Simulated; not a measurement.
# Au2Gd4Si8Al12Ge, RPBE: a self-consistent calculation at fixed positions

Program: an electronic-structure code (development build), plane waves with its own PAW datasets. The cell is a crystal's, with a point defect. It was generated, and needn't be a real material.

## Input

Lengths are in Å, energies in eV and positions fractional. Keys for the starting density, mixing and convergence are left out.

```yaml
crystal:
  lattice:
    - [6.424737, 3.724117, 0.00538]
    - [-2.143467, 3.727387, -0.000698]
    - [2.153856, 1.245204, 17.347783]
  atoms:
    - { symbol: Au, position: [0.003023, 0.031783, 0.00292] }
    - { symbol: Au, position: [0.499072, 0.51629, 0.996844] }
    - { symbol: Gd, position: [0.053761, 0.499615, 0.30008] }
    - { symbol: Gd, position: [0.572325, 0.013854, 0.300331] }
    - { symbol: Gd, position: [0.414126, 0.990895, 0.6994] }
    - { symbol: Gd, position: [0.925032, 0.496917, 0.699057] }
    - { symbol: Si, position: [0.370948, 0.495375, 0.401394] }
    - { symbol: Si, position: [0.858262, 0.011441, 0.404474] }
    - { symbol: Si, position: [0.1424, 0.000267, 0.593221] }
    - { symbol: Si, position: [0.628931, 0.508993, 0.599053] }
    - { symbol: Si, position: [0.274291, 0.990706, 0.195382] }
    - { symbol: Si, position: [0.759797, 0.510914, 0.206834] }
    - { symbol: Si, position: [0.23122, 0.503677, 0.812119] }
    - { symbol: Si, position: [0.723406, 0.00897, 0.800473] }
    - { symbol: Al, position: [0.18375, 0.005451, 0.452554] }
    - { symbol: Al, position: [0.697001, 0.517937, 0.443232] }
    - { symbol: Al, position: [0.326752, 0.492242, 0.552833] }
    - { symbol: Al, position: [0.828326, 0.014906, 0.560845] }
    - { symbol: Al, position: [0.302605, 0.038429, 0.047859] }
    - { symbol: Al, position: [0.816233, 0.494707, 0.044021] }
    - { symbol: Al, position: [0.196483, 0.509839, 0.943453] }
    - { symbol: Al, position: [0.684832, 0.985928, 0.945623] }
    - { symbol: Al, position: [0.449047, 0.50191, 0.1514] }
    - { symbol: Al, position: [0.97059, 0.994327, 0.153087] }
    - { symbol: Al, position: [0.055428, 0.999057, 0.846385] }
    - { symbol: Al, position: [0.541992, 0.495716, 0.842037] }
    - { symbol: Ge, position: [0.548867, 0.055561, 0.520225] }
kpoints:
  mp_grid: { grid: [3, 4, 1], shift: [0.0, 0.0, 0.0] }
magnetization:
  spin_polarized: false
scf:
  occupations: { method: fermi_dirac }
  lower_state_search: "off"
hamiltonian:
  pseudopotentials: { kind: paw }
  xc: rpbe
basis:
  ecutwfc: 420
```

## Result

- Free energy: -79575.5854 eV per cell, -2947.2439 eV per atom (its zero depends on the PAW datasets)
- Energy extrapolated to zero smearing: -79573.8054 eV per cell
- Valence electrons: 192
- k-points at the start of the run: 7
- Spin: not polarised

Electrons near each atom are the smooth valence density's integral over a sphere (radii in Å: Au 1.40, Gd 1.40, Si 1.40, Al 1.40, Ge 1.40). The spheres may overlap, only waves up to 11 Å⁻¹ are summed, and the values aren't ionic charges.

| Atom | Electrons |
|---|---|
| Au 1 | 18.16 |
| Au 2 | 18.13 |
| Gd 3 | 15.83 |
| Gd 4 | 15.85 |
| Gd 5 | 15.86 |
| Gd 6 | 15.81 |
| Si 7 | 3.31 |
| Si 8 | 3.39 |
| Si 9 | 3.48 |
| Si 10 | 3.47 |
| Si 11 | 3.42 |
| Si 12 | 3.31 |
| Si 13 | 3.57 |
| Si 14 | 3.37 |
| Al 15 | 2.06 |
| Al 16 | 2.21 |
| Al 17 | 2.23 |
| Al 18 | 2.27 |
| Al 19 | 2.19 |
| Al 20 | 2.08 |
| Al 21 | 2.28 |
| Al 22 | 2.10 |
| Al 23 | 2.01 |
| Al 24 | 2.02 |
| Al 25 | 2.02 |
| Al 26 | 2.10 |
| Ge 27 | 13.24 |

Long-wave Fourier components of the smooth valence density, as the integral over the cell of the density times exp(-iG·r), in electrons:

| h k l | d, Å | Re | Im |
|---|---|---|---|
| 0 0 1 | 17.346 | 0.60 | 2.14 |
| 0 0 2 | 8.673 | 0.95 | -2.76 |
| 1 0 0 | 7.350 | -11.7 | 3.68 |
| 1 0 1 | 7.144 | 13.9 | -7.85 |
| 1 0 -1 | 6.445 | 9.52 | -2.74 |
| 1 0 2 | 6.049 | -12.8 | 3.56 |
| 0 0 3 | 5.782 | 57.0 | 6.01 |
| 1 0 -2 | 5.250 | -10.6 | 0.28 |
| 1 0 3 | 4.897 | 9.02 | -7.28 |
| 0 0 4 | 4.337 | 49.8 | -5.75 |
| 0 1 0 | 4.300 | 10.4 | -6.16 |
| 1 0 -3 | 4.259 | 13.1 | 3.72 |
| 0 1 -1 | 4.174 | -9.77 | 1.77 |
| 0 1 1 | 4.173 | -11.8 | 3.72 |

This state isn't known to be the ground state. Spin polarisation was switched off, and a magnetic state may lie much lower.
